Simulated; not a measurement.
# NiSi3P4, r2SCAN: a self-consistent calculation at fixed positions

Program: an electronic-structure code (development build), plane waves with its own PAW datasets. The cell is strained, with displaced atoms. It was generated, and needn't be a real material.

## Input

Lengths are in Å, energies in eV and positions fractional. Keys for the starting density, mixing and convergence are left out.

```yaml
crystal:
  lattice:
    - [-0.002762, 5.113979, -0.000658]
    - [5.088385, -0.002762, 0.01102]
    - [2.531758, 2.556268, -5.131527]
  atoms:
    - { symbol: Ni, position: [0.029062, 0.020552, 0.966585] }
    - { symbol: Si, position: [0.488705, 0.475825, 0.02309] }
    - { symbol: P, position: [0.649965, 0.129234, 0.223941] }
    - { symbol: P, position: [0.889788, 0.85962, 0.768409] }
    - { symbol: P, position: [0.128092, 0.625312, 0.254284] }
    - { symbol: P, position: [0.364467, 0.373897, 0.741964] }
    - { symbol: Si, position: [0.256514, 0.761838, 0.474839] }
    - { symbol: Si, position: [0.742772, 0.217111, 0.513332] }
kpoints:
  mp_grid: { grid: [4, 4, 4], shift: [0.5, 0.0, 0.5] }
magnetization:
  spin_polarized: false
scf:
  occupations: { method: gaussian, width: 0.0286 }
  lower_state_search: "off"
hamiltonian:
  pseudopotentials: { kind: paw }
  xc: r2scan
basis:
  ecutwfc: 500
```

## Result

- Free energy: -10800.6859 eV per cell, -1350.0857 eV per atom (its zero depends on the PAW datasets)
- Energy extrapolated to zero smearing: -10800.6859 eV per cell
- Valence electrons: 50
- k-points at the start of the run: 32
- Spin: not polarised

Electrons near each atom are the smooth valence density's integral over a sphere (radii in Å: Ni 1.38, Si 1.40, P 1.39). The spheres may overlap, only waves up to 11 Å⁻¹ are summed, and the values aren't ionic charges.

| Atom | Electrons |
|---|---|
| Ni 1 | 18.45 |
| Si 2 | 3.85 |
| P 3 | 5.12 |
| P 4 | 5.11 |
| P 5 | 5.04 |
| P 6 | 5.16 |
| Si 7 | 3.92 |
| Si 8 | 3.65 |

Long-wave Fourier components of the smooth valence density, as the integral over the cell of the density times exp(-iG·r), in electrons:

| h k l | d, Å | Re | Im |
|---|---|---|---|
| 0 0 1 | 5.137 | 14.1 | 2.92 |
| 1 0 1 | 4.579 | 13.9 | 1.45 |
| 1 0 0 | 4.578 | 13.9 | -3.15 |
| 0 1 0 | 4.568 | 13.9 | -2.20 |
| 0 1 1 | 4.552 | 14.1 | 1.07 |
| 1 -1 0 | 3.609 | 13.3 | -0.68 |
| 1 1 1 | 3.605 | 13.3 | -1.92 |
| 1 -1 1 | 2.958 | 16.7 | 8.81 |
| 1 1 0 | 2.955 | 16.1 | 3.12 |
| 1 -1 -1 | 2.949 | 15.5 | -10.6 |
| 1 1 2 | 2.947 | 16.5 | -5.20 |
| 0 1 -1 | 2.847 | 11.8 | -4.71 |
| 1 0 2 | 2.846 | 12.2 | 4.20 |
| 1 0 -1 | 2.845 | 11.5 | -4.89 |

This state isn't known to be the ground state. Spin polarisation was switched off, and a magnetic state may lie much lower.
